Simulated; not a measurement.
# Mn2O3, r2SCAN0: a self-consistent calculation at fixed positions

Program: an electronic-structure code (development build), plane waves with its own PAW datasets. The cell is a crystal's, with a point defect. It was generated, and needn't be a real material.

## Input

Lengths are in Å, energies in eV and positions fractional. Keys for the starting density, mixing and convergence are left out.

```yaml
crystal:
  lattice:
    - [4.339396, 0.012503, -0.052555]
    - [0.012503, 4.374614, 0.034624]
    - [-0.034323, 0.022613, 2.827261]
  atoms:
    - { symbol: Mn, position: [0.032694, 0.013641, 0.05172], spin: 4.5 }
    - { symbol: Mn, position: [0.51008, 0.466561, 0.54256], spin: -4.5 }
    - { symbol: O, position: [0.206446, 0.820788, 0.528073] }
    - { symbol: O, position: [0.704372, 0.66694, 0.993311] }
    - { symbol: O, position: [0.822057, 0.198643, 0.562116] }
kpoints:
  mp_grid: { grid: [4, 4, 6], shift: [0, 0, 0] }
magnetization:
  spin_polarized: true
scf:
  occupations: { method: fermi_dirac, width: 0.0261 }
hamiltonian:
  pseudopotentials: { kind: paw }
  xc: r2scan0
basis:
  ecutwfc: 500
```

## Result

- Free energy: -9509.3685 eV per cell, -1901.8737 eV per atom (its zero depends on the PAW datasets)
- Energy extrapolated to zero smearing: -9509.3685 eV per cell
- Valence electrons: 48
- k-points at the start of the run: 52
- Spin: collinear
- Total spin moment of the cell: about 0.0 μB

Electrons near each atom are the smooth valence density's integral over a sphere (radii in Å: Mn 1.40, O 0.95). The spheres may overlap, only waves up to 11 Å⁻¹ are summed, and the values aren't ionic charges. The spin moments are the program's own, from other spheres that don't overlap.

| Atom | Electrons | Spin moment, μB |
|---|---|---|
| Mn 1 | 15.78 | 2.97 |
| Mn 2 | 15.33 | -3.02 |
| O 3 | 5.88 | 0.05 |
| O 4 | 5.79 | -0.01 |
| O 5 | 5.91 | 0.03 |

Long-wave Fourier components of the smooth valence density, as the integral over the cell of the density times exp(-iG·r), in electrons:

| h k l | d, Å | Re | Im |
|---|---|---|---|
| 0 1 0 | 4.374 | 1.56 | 0.92 |
| 1 0 0 | 4.338 | 2.04 | 3.17 |
| 1 1 0 | 3.090 | 26.1 | -6.31 |
| 1 -1 0 | 3.071 | 17.8 | -4.91 |
| 0 0 1 | 2.826 | -4.15 | 2.12 |
| 1 0 -1 | 2.395 | 14.5 | 6.14 |
| 0 1 1 | 2.391 | 12.8 | -0.12 |
| 0 1 -1 | 2.357 | 10.9 | 8.56 |
| 1 0 1 | 2.342 | 11.2 | -2.46 |
| 0 2 0 | 2.187 | 8.95 | -0.43 |
| 2 0 0 | 2.169 | 7.71 | -5.24 |
| 1 -1 -1 | 2.110 | 8.13 | 2.07 |
| 1 1 -1 | 2.092 | -7.96 | -6.00 |
| 1 1 1 | 2.079 | -9.41 | -3.35 |

This state isn't known to be the ground state.
